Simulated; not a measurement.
# PbCo3, a composed functional +U: a self-consistent calculation at fixed positions

Program: an electronic-structure code (development build), plane waves with its own PAW datasets. The cell is a known structure type with other elements put in, then strained and with its atoms displaced. It was generated, and needn't be a real material.

## Input

Lengths are in Å, energies in eV and positions fractional. Keys for the starting density, mixing and convergence are left out.

```yaml
crystal:
  lattice:
    - [3.765756, -0.048139, 0.013848]
    - [-0.048139, 3.735955, -0.026915]
    - [0.013848, -0.026915, 3.746696]
  atoms:
    - { symbol: Pb, position: [0.989399, 0.018703, 0.086086] }
    - { symbol: Co, position: [0.008, 0.557325, 0.521578] }
    - { symbol: Co, position: [0.500608, 0.013829, 0.498327] }
    - { symbol: Co, position: [0.45693, 0.521146, 0.017076] }
kpoints:
  mp_grid: { grid: [5, 5, 5], shift: [0.0, 0.0, 0.5] }
magnetization:
  spin_polarized: false
scf:
  occupations: { method: fermi_dirac }
  lower_state_search: "off"
hamiltonian:
  pseudopotentials: { kind: paw }
  xc:
    exchange: { pbe: { weight: 1.0, kappa: 0.678, mu: 0.1501 } }
    correlation: pbesol
  hubbard:
    projectors: all-electron-ortho-atomic
    sites: [{ species: Co, l: d, u_eff: 5.37 }]
basis:
  ecutwfc: 420
```

## Result

- Free energy: -27094.1827 eV per cell, -6773.5457 eV per atom (its zero depends on the PAW datasets)
- Energy extrapolated to zero smearing: -27094.1250 eV per cell
- Valence electrons: 65
- k-points at the start of the run: 63
- Spin: not polarised

Electrons near each atom are the smooth valence density's integral over a sphere (radii in Å: Pb 1.40, Co 1.39). The spheres may overlap, only waves up to 11 Å⁻¹ are summed, and the values aren't ionic charges.

| Atom | Electrons |
|---|---|
| Pb 1 | 12.51 |
| Co 2 | 16.99 |
| Co 3 | 17.00 |
| Co 4 | 16.89 |

Eigenvalues of the Hubbard occupation matrices (for one spin):

- Co 2 3d: 0.67 0.70 0.87 0.89 0.94
- Co 3 3d: 0.67 0.69 0.87 0.89 0.94
- Co 4 3d: 0.62 0.71 0.87 0.90 0.95

Long-wave Fourier components of the smooth valence density, as its integral over the cell times exp(-iG·r), in electrons:

| h k l | d, Å | Re | Im |
|---|---|---|---|
| 1 0 0 | 3.765 | -4.38 | -3.80 |
| 0 0 1 | 3.746 | -6.13 | -4.48 |
| 0 1 0 | 3.735 | -3.95 | 4.51 |
| 1 -1 0 | 2.686 | -5.81 | 1.28 |
| 1 0 1 | 2.665 | -5.70 | -2.64 |
| 0 1 -1 | 2.664 | -6.16 | 1.48 |
| 1 0 -1 | 2.646 | -5.63 | -1.87 |
| 0 1 1 | 2.626 | -7.74 | -5.86 |
| 1 1 0 | 2.618 | -4.47 | 7.07 |
| 1 -1 1 | 2.199 | 35.2 | 4.10 |
| 1 -1 -1 | 2.167 | 32.1 | 13.4 |
| 1 1 -1 | 2.151 | 34.1 | 0.91 |
| 1 1 1 | 2.141 | 32.9 | -8.43 |
| 2 0 0 | 1.882 | 29.7 | 4.19 |

A later search on this cell and these settings reached a lower state, so the state above isn't the ground state.
